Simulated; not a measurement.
# Nb4Pb4, PBE: a self-consistent calculation at fixed positions

Program: an electronic-structure code (development build), plane waves with its own PAW datasets. The cell is a known structure type with other elements put in, at an estimated volume. It was generated, and needn't be a real material.

## Input

Lengths are in Å, energies in eV and positions fractional. Keys for the starting density, mixing and convergence are left out.

```yaml
crystal:
  lattice:
    - [4.00790353, 0.0, 0.0]
    - [0.0, 4.00790353, 0.0]
    - [0.0, 0.0, 12.97487616]
  atoms:
    - { symbol: Nb, position: [0.25, 0.25, 0.4287] }
    - { symbol: Nb, position: [0.25, 0.25, 0.9287] }
    - { symbol: Nb, position: [0.75, 0.75, 0.0713] }
    - { symbol: Nb, position: [0.75, 0.75, 0.5713] }
    - { symbol: Pb, position: [0.25, 0.25, 0.12695] }
    - { symbol: Pb, position: [0.25, 0.25, 0.62695] }
    - { symbol: Pb, position: [0.75, 0.75, 0.37305] }
    - { symbol: Pb, position: [0.75, 0.75, 0.87305] }
kpoints:
  mp_grid: { grid: [5, 5, 2], shift: [0.5, 0.5, 0.0] }
magnetization:
  spin_polarized: false
scf:
  occupations: { method: gaussian, width: 0.1136 }
hamiltonian:
  pseudopotentials: { kind: paw }
  xc: pbe
basis:
  ecutwfc: 420
```

## Result

- Free energy: -65827.0755 eV per cell, -8228.3844 eV per atom (its zero depends on the PAW datasets)
- Energy extrapolated to zero smearing: -65827.0606 eV per cell
- Valence electrons: 108
- k-points at the start of the run: 12
- Spin: not polarised

Electrons near each atom are the smooth valence density's integral over a sphere (radii in Å: Nb 1.40, Pb 1.40). The spheres may overlap, only waves up to 11 Å⁻¹ are summed, and the values aren't ionic charges.

| Atom | Electrons |
|---|---|
| Nb 1 | 11.25 |
| Nb 2 | 11.25 |
| Nb 3 | 11.25 |
| Nb 4 | 11.25 |
| Pb 5 | 12.31 |
| Pb 6 | 12.31 |
| Pb 7 | 12.31 |
| Pb 8 | 12.31 |

Long-wave Fourier components of the smooth valence density, as its integral over the cell times exp(-iG·r), in electrons:

| h k l | d, Å | Re | Im |
|---|---|---|---|
| 0 0 2 | 6.487 | 26.6 | 0.00 |
| 0 1 2 | 3.410 | -10.1 | 0.00 |
| 0 1 -2 | 3.410 | 10.1 | 0.00 |
| 1 0 2 | 3.410 | -10.1 | 0.00 |
| 1 0 -2 | 3.410 | 10.1 | 0.00 |
| 0 0 4 | 3.244 | -38.0 | 0.00 |
| 1 1 0 | 2.834 | -53.2 | 0.00 |
| 1 -1 0 | 2.834 | 53.2 | 0.00 |
| 1 1 2 | 2.597 | -13.8 | 0.00 |
| 1 1 -2 | 2.597 | -13.8 | 0.00 |
| 1 -1 2 | 2.597 | 13.8 | 0.00 |
| 1 -1 -2 | 2.597 | 13.8 | 0.00 |
| 0 1 4 | 2.521 | 22.4 | 0.00 |
| 0 1 -4 | 2.521 | -22.4 | 0.00 |

This state isn't known to be the ground state.
